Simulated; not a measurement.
# ClLuO4Bi2, a composed functional: a self-consistent calculation at fixed positions

Program: an electronic-structure code (development build), plane waves with its own PAW datasets. The cell is strained, with displaced atoms. It was generated, and needn't be a real material.

## Input

Lengths are in Å, energies in eV and positions fractional. Keys for the starting density, mixing and convergence are left out.

```yaml
crystal:
  lattice:
    - [3.756089, -0.006515, 0.062305]
    - [-0.006515, 3.70418, 0.037895]
    - [0.144322, 0.08778, 8.69297]
  atoms:
    - { symbol: Cl, position: [0.002226, 0.02622, 0.508493] }
    - { symbol: Lu, position: [0.994021, 0.013882, 0.003557] }
    - { symbol: O, position: [0.525378, 0.005057, 0.846781] }
    - { symbol: O, position: [0.993599, 0.510665, 0.83366] }
    - { symbol: O, position: [0.50877, 0.008787, 0.153373] }
    - { symbol: O, position: [0.004322, 0.508204, 0.155734] }
    - { symbol: Bi, position: [0.512466, 0.519238, 0.722758] }
    - { symbol: Bi, position: [0.483218, 0.500275, 0.28125] }
kpoints:
  mp_grid: { grid: [5, 5, 2], shift: [0.0, 0.5, 0.5] }
magnetization:
  spin_polarized: false
scf:
  occupations: { method: fermi_dirac }
  lower_state_search: "off"
hamiltonian:
  pseudopotentials: { kind: paw }
  xc: { exchange: { rpbe: 0.61, slater: 0.39 }, correlation: pbesol }
basis:
  ecutwfc: 420
```

## Result

- Free energy: -42471.8240 eV per cell, -5308.9780 eV per atom (its zero depends on the PAW datasets)
- Energy extrapolated to zero smearing: -42471.8240 eV per cell
- Valence electrons: 86
- k-points at the start of the run: 25
- Spin: not polarised

Electrons near each atom are the smooth valence density's integral over a sphere (radii in Å: Cl 1.28, Lu 1.40, O 0.95, Bi 1.40). The spheres may overlap, only waves up to 11 Å⁻¹ are summed, and the values aren't ionic charges.

| Atom | Electrons |
|---|---|
| Cl 1 | 6.20 |
| Lu 2 | 23.11 |
| O 3 | 5.77 |
| O 4 | 5.78 |
| O 5 | 5.77 |
| O 6 | 5.76 |
| Bi 7 | 13.01 |
| Bi 8 | 12.90 |

Long-wave Fourier components of the smooth valence density, as its integral over the cell times exp(-iG·r), in electrons:

| h k l | d, Å | Re | Im |
|---|---|---|---|
| 0 0 1 | 8.688 | 24.9 | 0.12 |
| 0 0 2 | 4.344 | -2.59 | -1.27 |
| 1 0 0 | 3.755 | 4.88 | 1.55 |
| 0 1 0 | 3.704 | 4.71 | -1.09 |
| 1 0 1 | 3.489 | 15.2 | 1.41 |
| 0 1 1 | 3.432 | 16.9 | -1.41 |
| 1 0 -1 | 3.405 | 19.6 | 1.47 |
| 0 1 -1 | 3.382 | 19.2 | -0.70 |
| 0 0 3 | 2.896 | 4.22 | -1.77 |
| 1 0 2 | 2.889 | 33.1 | -1.26 |
| 0 1 2 | 2.847 | 34.4 | -4.09 |
| 1 0 -2 | 2.795 | 32.5 | 1.97 |
| 0 1 -2 | 2.790 | 33.7 | -1.74 |
| 1 -1 0 | 2.642 | 15.7 | 3.42 |

This state isn't known to be the ground state.
